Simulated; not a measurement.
# Ga14Rb2, a composed functional: a self-consistent calculation at fixed positions

Program: an electronic-structure code (development build), plane waves with its own PAW datasets. The cell matches entry 2106077 of the Crystallography Open Database, at 1.020 times its volume per atom.

## Input

Lengths are in Å, energies in eV and positions fractional. Keys for the starting density, mixing and convergence are left out.

```yaml
crystal:
  lattice:
    - [5.753896, 3.323388, 0.0]
    - [5.753896, -3.323388, 0.0]
    - [-1.910412, -3.323388, -9.585139]
  atoms:
    - { symbol: Ga, position: [0.7385, 0.1823, 0.5562] }
    - { symbol: Ga, position: [0.2615, 0.8177, 0.4438] }
    - { symbol: Ga, position: [0.5882, 0.4561, 0.1321] }
    - { symbol: Ga, position: [0.4118, 0.5439, 0.8679] }
    - { symbol: Ga, position: [0.4848, 0.2169, 0.2679] }
    - { symbol: Ga, position: [0.5152, 0.7831, 0.7321] }
    - { symbol: Ga, position: [0.5148, 0.2022, 0.7316] }
    - { symbol: Ga, position: [0.0662, 0.2168, 0.2684] }
    - { symbol: Ga, position: [0.4852, 0.7978, 0.2684] }
    - { symbol: Ga, position: [0.9338, 0.7832, 0.7316] }
    - { symbol: Rb, position: [0.1107, 0.1949, 0.9158] }
    - { symbol: Rb, position: [0.8893, 0.8051, 0.0842] }
    - { symbol: Ga, position: [0.8651, 0.8174, 0.4439] }
    - { symbol: Ga, position: [0.7387, 0.5788, 0.5561] }
    - { symbol: Ga, position: [0.1349, 0.1826, 0.5561] }
    - { symbol: Ga, position: [0.2613, 0.4212, 0.4439] }
kpoints:
  mp_grid: { grid: [4, 3, 2], shift: [0.5, 0.5, 0.0] }
magnetization:
  spin_polarized: false
scf:
  occupations: { method: fermi_dirac }
  lower_state_search: "off"
hamiltonian:
  pseudopotentials: { kind: paw }
  xc:
    exchange: { pbe: { weight: 1.0, kappa: 1.079, mu: 0.2758 } }
    correlation: pbesol
basis:
  ecutwfc: 420
```

## Result

- Free energy: -60075.5257 eV per cell, -3754.7204 eV per atom (its zero depends on the PAW datasets)
- Energy extrapolated to zero smearing: -60075.4785 eV per cell
- Valence electrons: 200
- k-points at the start of the run: 12
- Spin: not polarised

Electrons near each atom are the smooth valence density's integral over a sphere (radii in Å: Ga 1.40, Rb 1.40). The spheres may overlap, only waves up to 11 Å⁻¹ are summed, and the values aren't ionic charges.

| Atom | Electrons |
|---|---|
| Ga 1 | 12.22 |
| Ga 2 | 12.22 |
| Ga 3 | 12.05 |
| Ga 4 | 12.05 |
| Ga 5 | 12.03 |
| Ga 6 | 12.03 |
| Ga 7 | 12.03 |
| Ga 8 | 12.03 |
| Ga 9 | 12.03 |
| Ga 10 | 12.03 |
| Rb 11 | 7.52 |
| Rb 12 | 7.52 |
| Ga 13 | 12.21 |
| Ga 14 | 12.21 |
| Ga 15 | 12.21 |
| Ga 16 | 12.21 |

Long-wave Fourier components of the smooth valence density, as the integral over the cell of the density times exp(-iG·r), in electrons:

| h k l | d, Å | Re | Im |
|---|---|---|---|
| 0 0 1 | 9.585 | -47.7 | 0.00 |
| 0 1 0 | 5.643 | -2.55 | 0.00 |
| 1 0 -1 | 5.643 | -2.55 | 0.00 |
| 1 1 0 | 5.643 | 2.45 | 0.00 |
| 0 1 1 | 5.344 | -21.9 | 0.00 |
| 1 0 0 | 5.344 | -21.9 | 0.00 |
| 1 1 -1 | 5.340 | 21.9 | 0.00 |
| 0 0 2 | 4.793 | -10.1 | 0.00 |
| 1 1 1 | 4.494 | 0.95 | 0.00 |
| 0 1 -1 | 4.492 | -1.08 | 0.00 |
| 1 0 -2 | 4.492 | -1.07 | 0.00 |
| 0 1 2 | 4.069 | -21.9 | 0.00 |
| 1 0 1 | 4.069 | -21.8 | 0.00 |
| 1 1 -2 | 4.066 | 21.6 | 0.00 |

This state isn't known to be the ground state.
